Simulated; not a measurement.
# Rb2Cu5Fe2, PBE: a self-consistent calculation at fixed positions

Program: an electronic-structure code (development build), plane waves with its own PAW datasets. The cell is a crystal's, with a point defect. It was generated, and needn't be a real material.

## Input

Lengths are in Å, energies in eV and positions fractional. Keys for the starting density, mixing and convergence are left out.

```yaml
crystal:
  lattice:
    - [3.256717, 5.529217, -0.052432]
    - [-3.262833, 5.532748, -0.043393]
    - [-0.007535, -0.046117, 5.355381]
  atoms:
    - { symbol: Rb, position: [0.360533, 0.314976, 0.749685] }
    - { symbol: Rb, position: [0.65777, 0.65383, 0.255349] }
    - { symbol: Cu, position: [0.172324, 0.175349, 0.274495] }
    - { symbol: Cu, position: [0.814059, 0.313202, 0.746606] }
    - { symbol: Cu, position: [0.866499, 0.856207, 0.76234] }
    - { symbol: Cu, position: [0.142268, 0.71646, 0.248569] }
    - { symbol: Cu, position: [0.310192, 0.867185, 0.714075] }
    - { symbol: Fe, position: [0.978245, 0.029006, 0.040532] }
    - { symbol: Fe, position: [0.011051, 0.97575, 0.503568] }
kpoints:
  mp_grid: { grid: [3, 3, 4], shift: [0.5, 0.0, 0.5] }
magnetization:
  spin_polarized: false
scf:
  occupations: { method: fermi_dirac }
  lower_state_search: "off"
hamiltonian:
  pseudopotentials: { kind: paw }
  xc: pbe
basis:
  ecutwfc: 420
```

## Result

- Free energy: -48610.6000 eV per cell, -5401.1778 eV per atom (its zero depends on the PAW datasets)
- Energy extrapolated to zero smearing: -48610.3912 eV per cell
- Valence electrons: 145
- k-points at the start of the run: 18
- Spin: not polarised

Electrons near each atom are the smooth valence density's integral over a sphere (radii in Å: Rb 1.40, Cu 1.40, Fe 1.40). The spheres may overlap, only waves up to 11 Å⁻¹ are summed, and the values aren't ionic charges.

| Atom | Electrons |
|---|---|
| Rb 1 | 7.50 |
| Rb 2 | 7.51 |
| Cu 3 | 18.43 |
| Cu 4 | 18.49 |
| Cu 5 | 18.84 |
| Cu 6 | 19.01 |
| Cu 7 | 18.63 |
| Fe 8 | 16.13 |
| Fe 9 | 16.80 |

Long-wave Fourier components of the smooth valence density, as its integral over the cell times exp(-iG·r), in electrons:

| h k l | d, Å | Re | Im |
|---|---|---|---|
| 0 1 0 | 5.619 | 41.8 | 11.0 |
| 1 0 0 | 5.614 | 51.7 | -14.8 |
| 1 1 0 | 5.530 | 40.8 | -11.4 |
| 0 0 1 | 5.355 | -6.12 | 13.8 |
| 1 0 -1 | 3.897 | 29.9 | 18.3 |
| 0 1 -1 | 3.889 | -4.18 | -11.8 |
| 1 1 -1 | 3.881 | 0.08 | -5.68 |
| 0 1 1 | 3.864 | -1.91 | 4.88 |
| 1 0 1 | 3.853 | -28.7 | -1.26 |
| 1 1 1 | 3.814 | -1.68 | 16.2 |
| 1 -1 0 | 3.260 | 19.4 | -13.0 |
| 1 2 0 | 3.211 | -8.85 | 7.86 |
| 2 1 0 | 3.208 | 18.8 | 15.0 |
| 0 2 0 | 2.810 | -19.0 | 19.3 |

This state isn't known to be the ground state.
